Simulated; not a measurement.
# TeNi2Na2Cl6, a composed functional: a self-consistent calculation at fixed positions

Program: an electronic-structure code (development build), plane waves with its own PAW datasets. The cell is a known structure type with other elements put in, at an estimated volume. It was generated, and needn't be a real material.

## Input

Lengths are in Å, energies in eV and positions fractional. Keys for the starting density, mixing and convergence are left out.

```yaml
crystal:
  lattice:
    - [3.44036516, 5.23063987, 0.0]
    - [3.44036516, -5.23063987, 0.0]
    - [2.88276997, 0.0, -6.55470283]
  atoms:
    - { symbol: Te, position: [0.0, 0.0, 0.0] }
    - { symbol: Ni, position: [0.66475, 0.33525, 0.0] }
    - { symbol: Ni, position: [0.33525, 0.66475, 0.0] }
    - { symbol: Na, position: [0.18392, 0.81608, 0.5] }
    - { symbol: Na, position: [0.81608, 0.18392, 0.5] }
    - { symbol: Cl, position: [0.3568, 0.0304, 0.7879] }
    - { symbol: Cl, position: [0.9696, 0.6432, 0.2121] }
    - { symbol: Cl, position: [0.6432, 0.9696, 0.2121] }
    - { symbol: Cl, position: [0.0304, 0.3568, 0.7879] }
    - { symbol: Cl, position: [0.7574, 0.7574, 0.836] }
    - { symbol: Cl, position: [0.2426, 0.2426, 0.164] }
kpoints:
  mp_grid: { grid: [4, 4, 3], shift: [0.0, 0.0, 0.5] }
magnetization:
  spin_polarized: false
scf:
  occupations: { method: fermi_dirac }
  lower_state_search: "off"
hamiltonian:
  pseudopotentials: { kind: paw }
  xc: { exchange: { b88: 0.15, rpw86: 0.85 }, correlation: pbe }
basis:
  ecutwfc: 420
```

## Result

- Free energy: -28303.7061 eV per cell, -2573.0642 eV per atom (its zero depends on the PAW datasets)
- Energy extrapolated to zero smearing: -28303.6268 eV per cell
- Valence electrons: 112
- k-points at the start of the run: 17
- Spin: not polarised

Electrons near each atom are the smooth valence density's integral over a sphere (radii in Å: Te 1.40, Ni 1.38, Na 1.40, Cl 1.28). The spheres may overlap, only waves up to 11 Å⁻¹ are summed, and the values aren't ionic charges.

| Atom | Electrons |
|---|---|
| Te 1 | 14.54 |
| Ni 2 | 17.46 |
| Ni 3 | 17.46 |
| Na 4 | 8.23 |
| Na 5 | 8.23 |
| Cl 6 | 6.39 |
| Cl 7 | 6.39 |
| Cl 8 | 6.39 |
| Cl 9 | 6.39 |
| Cl 10 | 6.37 |
| Cl 11 | 6.37 |

Long-wave Fourier components of the smooth valence density, as its integral over the cell times exp(-iG·r), in electrons:

| h k l | d, Å | Re | Im |
|---|---|---|---|
| 0 0 1 | 6.555 | 43.2 | 0.00 |
| 0 1 0 | 5.396 | 7.15 | 0.00 |
| 1 0 0 | 5.396 | 7.15 | 0.00 |
| 1 -1 0 | 5.231 | -12.5 | 0.00 |
| 0 1 1 | 5.122 | -7.87 | 0.00 |
| 1 0 1 | 5.122 | -7.87 | 0.00 |
| 1 -1 1 | 4.088 | 9.45 | 0.00 |
| 1 -1 -1 | 4.088 | 9.45 | 0.00 |
| 0 1 -1 | 3.601 | -9.99 | 0.00 |
| 1 0 -1 | 3.601 | -9.99 | 0.00 |
| 1 1 1 | 3.428 | 27.9 | 0.00 |
| 0 1 2 | 3.363 | -5.28 | 0.00 |
| 1 0 2 | 3.363 | -5.28 | 0.00 |
| 0 0 2 | 3.277 | 34.2 | 0.00 |

This state isn't known to be the ground state.
